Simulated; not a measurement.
# Ti3As5, PBE: a self-consistent calculation at fixed positions

Program: an electronic-structure code (development build), plane waves with its own PAW datasets. The cell is a known structure type with other elements put in, then strained and with its atoms displaced. It was generated, and needn't be a real material.

## Input

Lengths are in Å, energies in eV and positions fractional. Keys for the starting density, mixing and convergence are left out.

```yaml
crystal:
  lattice:
    - [3.424371, -0.009797, -0.117895]
    - [-0.009797, 3.497669, 0.000688]
    - [-0.413194, 0.002412, 12.464506]
  atoms:
    - { symbol: Ti, position: [0.495583, 0.489847, 0.118177] }
    - { symbol: Ti, position: [0.452883, 0.508357, 0.879532] }
    - { symbol: As, position: [0.971189, 0.007138, 0.253943] }
    - { symbol: As, position: [0.017905, 0.986478, 0.733836] }
    - { symbol: As, position: [0.032973, 0.030409, 0.986662] }
    - { symbol: As, position: [0.505471, 0.522473, 0.376147] }
    - { symbol: As, position: [0.474062, 0.504072, 0.622997] }
    - { symbol: Ti, position: [0.114265, 0.918953, 0.482542] }
kpoints:
  mp_grid: { grid: [5, 5, 2], shift: [0.5, 0.0, 0.5] }
magnetization:
  spin_polarized: false
scf:
  occupations: { method: fermi_dirac }
  lower_state_search: "off"
hamiltonian:
  pseudopotentials: { kind: paw }
  xc: pbe
basis:
  ecutwfc: 420
```

## Result

- Free energy: -31781.9445 eV per cell, -3972.7431 eV per atom (its zero depends on the PAW datasets)
- Energy extrapolated to zero smearing: -31781.8283 eV per cell
- Valence electrons: 111
- k-points at the start of the run: 25
- Spin: not polarised

Electrons near each atom are the smooth valence density's integral over a sphere (radii in Å: Ti 1.40, As 1.40). The spheres may overlap, only waves up to 11 Å⁻¹ are summed, and the values aren't ionic charges.

| Atom | Electrons |
|---|---|
| Ti 1 | 10.63 |
| Ti 2 | 10.73 |
| As 3 | 13.91 |
| As 4 | 13.91 |
| As 5 | 14.13 |
| As 6 | 14.10 |
| As 7 | 14.00 |
| Ti 8 | 10.90 |

Long-wave Fourier components of the smooth valence density, as its integral over the cell times exp(-iG·r), in electrons:

| h k l | d, Å | Re | Im |
|---|---|---|---|
| 0 0 1 | 12.443 | -2.69 | -0.06 |
| 0 0 2 | 6.221 | -1.07 | 2.54 |
| 0 0 3 | 4.148 | 12.6 | 0.47 |
| 0 1 0 | 3.498 | 1.74 | 4.09 |
| 1 0 0 | 3.418 | 0.92 | -10.8 |
| 0 1 1 | 3.367 | 5.55 | -7.46 |
| 0 1 -1 | 3.367 | 6.64 | -7.31 |
| 1 0 -1 | 3.355 | 1.56 | 1.60 |
| 1 0 1 | 3.241 | 12.8 | 2.66 |
| 0 0 4 | 3.111 | 0.89 | 9.08 |
| 1 0 -2 | 3.085 | -7.25 | -9.35 |
| 0 1 2 | 3.049 | -7.69 | 2.83 |
| 0 1 -2 | 3.049 | -3.07 | -0.34 |
| 1 0 2 | 2.914 | -4.93 | -6.06 |

This state isn't known to be the ground state.
